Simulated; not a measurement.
# Os2Mo6, r2SCAN: a self-consistent calculation at fixed positions

Program: an electronic-structure code (development build), plane waves with its own PAW datasets. The cell is strained, with displaced atoms. It was generated, and needn't be a real material.

## Input

Lengths are in Å, energies in eV and positions fractional. Keys for the starting density, mixing and convergence are left out.

```yaml
crystal:
  lattice:
    - [5.005893, 0.06382, 0.064161]
    - [0.06382, 4.905456, -0.080575]
    - [0.064161, -0.080575, 4.947995]
  atoms:
    - { symbol: Os, position: [0.008897, 0.994551, 0.001853] }
    - { symbol: Os, position: [0.51336, 0.490759, 0.498682] }
    - { symbol: Mo, position: [0.270441, 0.00555, 0.497291] }
    - { symbol: Mo, position: [0.492777, 0.748757, 0.993344] }
    - { symbol: Mo, position: [0.739403, 0.98709, 0.50622] }
    - { symbol: Mo, position: [0.496013, 0.259749, 0.993018] }
    - { symbol: Mo, position: [0.99903, 0.497053, 0.770102] }
    - { symbol: Mo, position: [0.012057, 0.494525, 0.237616] }
kpoints:
  mp_grid: { grid: [4, 4, 4], shift: [0.5, 0.5, 0.0] }
magnetization:
  spin_polarized: false
scf:
  occupations: { method: methfessel_paxton, width: 0.015 }
  lower_state_search: "off"
hamiltonian:
  pseudopotentials: { kind: paw }
  xc: r2scan
basis:
  ecutwfc: 500
```

## Result

- Free energy: -52600.2181 eV per cell, -6575.0273 eV per atom (its zero depends on the PAW datasets)
- Energy extrapolated to zero smearing: -52600.2179 eV per cell
- Valence electrons: 116
- k-points at the start of the run: 32
- Spin: not polarised

Electrons near each atom are the smooth valence density's integral over a sphere (radii in Å: Os 1.40, Mo 1.40). The spheres may overlap, only waves up to 11 Å⁻¹ are summed, and the values aren't ionic charges.

| Atom | Electrons |
|---|---|
| Os 1 | 15.11 |
| Os 2 | 15.12 |
| Mo 3 | 12.96 |
| Mo 4 | 13.00 |
| Mo 5 | 12.96 |
| Mo 6 | 13.01 |
| Mo 7 | 13.01 |
| Mo 8 | 13.01 |

Long-wave Fourier components of the smooth valence density, as its integral over the cell times exp(-iG·r), in electrons:

| h k l | d, Å | Re | Im |
|---|---|---|---|
| 1 0 0 | 5.003 | -2.14 | -1.13 |
| 0 0 1 | 4.945 | 2.24 | 0.88 |
| 0 1 0 | 4.902 | -0.79 | -0.36 |
| 1 0 1 | 3.564 | 5.56 | -3.07 |
| 1 1 0 | 3.549 | 1.12 | -0.33 |
| 0 1 -1 | 3.541 | 0.80 | 0.36 |
| 1 0 -1 | 3.471 | 7.85 | -1.36 |
| 1 -1 0 | 3.456 | 2.68 | -1.26 |
| 0 1 1 | 3.425 | 0.47 | 0.69 |
| 1 1 -1 | 2.890 | 1.40 | 0.17 |
| 1 -1 1 | 2.890 | -0.20 | 0.37 |
| 1 1 1 | 2.876 | 1.49 | -0.11 |
| 1 -1 -1 | 2.779 | -0.78 | 0.64 |
| 2 0 0 | 2.502 | 27.2 | -1.28 |

This state isn't known to be the ground state.
